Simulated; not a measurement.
# TmGe, a composed functional: a self-consistent calculation at fixed positions

Program: an electronic-structure code (development build), plane waves with its own PAW datasets. The cell is a known structure type with other elements put in, at an estimated volume. It was generated, and needn't be a real material.

## Input

Lengths are in Å, energies in eV and positions fractional. Keys for the starting density, mixing and convergence are left out.

```yaml
crystal:
  lattice:
    - [0.0, 2.76525561, 2.76525561]
    - [2.76525561, 0.0, 2.76525561]
    - [2.76525561, 2.76525561, 0.0]
  atoms:
    - { symbol: Tm, position: [0.0, 0.0, 0.0] }
    - { symbol: Ge, position: [0.5, 0.5, 0.5] }
kpoints:
  mp_grid: { grid: [6, 6, 6], shift: [0.0, 0.0, 0.0] }
magnetization:
  spin_polarized: false
scf:
  occupations: { method: cold, width: 0.015 }
  lower_state_search: "off"
hamiltonian:
  pseudopotentials: { kind: paw }
  xc: { exchange: slater, correlation: none }
basis:
  ecutwfc: 420
```

## Result

- Free energy: -16628.8244 eV per cell, -8314.4122 eV per atom (its zero depends on the PAW datasets)
- Energy extrapolated to zero smearing: -16628.8247 eV per cell
- Valence electrons: 37
- k-points at the start of the run: 16
- Spin: not polarised

Electrons near each atom are the smooth valence density's integral over a sphere (radii in Å: Tm 1.40, Ge 1.40). The spheres may overlap, only waves up to 11 Å⁻¹ are summed, and the values aren't ionic charges.

| Atom | Electrons |
|---|---|
| Tm 1 | 21.00 |
| Ge 2 | 13.08 |

Long-wave Fourier components of the smooth valence density, as the integral over the cell of the density times exp(-iG·r), in electrons:

| h k l | d, Å | Re | Im |
|---|---|---|---|
| 0 0 1 | 3.193 | 6.24 | 0.00 |
| 0 1 0 | 3.193 | 6.24 | 0.00 |
| 1 0 0 | 3.193 | 6.24 | 0.00 |
| 1 1 1 | 3.193 | 6.24 | 0.00 |
| 0 1 1 | 2.765 | 24.1 | 0.00 |
| 1 0 1 | 2.765 | 24.1 | 0.00 |
| 1 1 0 | 2.765 | 24.1 | 0.00 |
| 1 2 1 | 1.955 | 18.4 | 0.00 |
| 2 1 1 | 1.955 | 18.4 | 0.00 |
| 0 1 -1 | 1.955 | 18.4 | 0.00 |
| 1 0 -1 | 1.955 | 18.4 | 0.00 |
| 1 1 2 | 1.955 | 18.4 | 0.00 |
| 1 -1 0 | 1.955 | 18.4 | 0.00 |
| 0 1 2 | 1.667 | 3.22 | 0.00 |

This state isn't known to be the ground state. Spin polarisation was switched off, and a magnetic state may lie much lower.
